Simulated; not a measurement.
# Al2O4Cu2, r2SCAN +U: a self-consistent calculation at fixed positions

Program: an electronic-structure code (development build), plane waves with its own PAW datasets. The cell matches entry 1537362 of the Crystallography Open Database, at 1.006 times its volume per atom.

## Input

Lengths are in Å, energies in eV and positions fractional. Keys for the starting density, mixing and convergence are left out.

```yaml
crystal:
  lattice:
    - [5.90689112, 0.0, 0.0]
    - [5.21062735, 2.78221986, 0.0]
    - [10.42125471, 2.60796857, 4.91542306]
  atoms:
    - { symbol: Al, position: [0.5, 0.5, 0.25] }
    - { symbol: Al, position: [0.5, 0.5, 0.75] }
    - { symbol: O, position: [0.12, 0.12, 0.06] }
    - { symbol: O, position: [0.12, 0.12, 0.56] }
    - { symbol: O, position: [0.88, 0.88, 0.44] }
    - { symbol: O, position: [0.88, 0.88, 0.94] }
    - { symbol: Cu, position: [0.0, 0.0, 0.0] }
    - { symbol: Cu, position: [0.0, 0.0, 0.5] }
kpoints:
  mp_grid: { grid: [7, 7, 4], shift: [0.0, 0.0, 0.0] }
magnetization:
  spin_polarized: true
scf:
  occupations: { method: fermi_dirac }
hamiltonian:
  pseudopotentials: { kind: paw }
  xc: r2scan
  hubbard: { projectors: atomic, sites: [{ species: Cu, l: d, u_eff: 5.52 }] }
basis:
  ecutwfc: 500
```

## Result

- Free energy: -16622.7806 eV per cell, -2077.8476 eV per atom (its zero depends on the PAW datasets)
- Energy extrapolated to zero smearing: -16622.7806 eV per cell
- Valence electrons: 68
- k-points at the start of the run: 60
- Spin: collinear, with every site's spin moment under 0.01 μB

Electrons near each atom are the smooth valence density's integral over a sphere (radii in Å: Al 1.40, O 0.95, Cu 1.40). The spheres may overlap, only waves up to 11 Å⁻¹ are summed, and the values aren't ionic charges.

| Atom | Electrons |
|---|---|
| Al 1 | 4.78 |
| Al 2 | 4.78 |
| O 3 | 5.94 |
| O 4 | 5.94 |
| O 5 | 5.94 |
| O 6 | 5.94 |
| Cu 7 | 18.41 |
| Cu 8 | 18.41 |

Long-wave Fourier components of the smooth valence density, as its integral over the cell times exp(-iG·r), in electrons:

| h k l | d, Å | Re | Im |
|---|---|---|---|
| 1 1 2 | 5.670 | 16.9 | 0.00 |
| 2 2 4 | 2.835 | 26.0 | 0.00 |
| 1 0 0 | 2.458 | 37.5 | 0.00 |
| 0 1 0 | 2.458 | 37.5 | 0.00 |
| 0 0 2 | 2.458 | 37.5 | 0.00 |
| 1 0 2 | 2.384 | 27.0 | 0.00 |
| 0 1 2 | 2.384 | 27.0 | 0.00 |
| 1 1 0 | 2.384 | 27.0 | 0.00 |
| 2 1 2 | 2.145 | 10.7 | 0.00 |
| 1 2 2 | 2.145 | 10.7 | 0.00 |
| 1 1 4 | 2.145 | 10.7 | 0.00 |
| 2 1 4 | 2.006 | 13.1 | 0.00 |
| 1 2 4 | 2.006 | 13.1 | 0.00 |
| 2 2 2 | 2.006 | 13.1 | 0.00 |

This state isn't known to be the ground state.
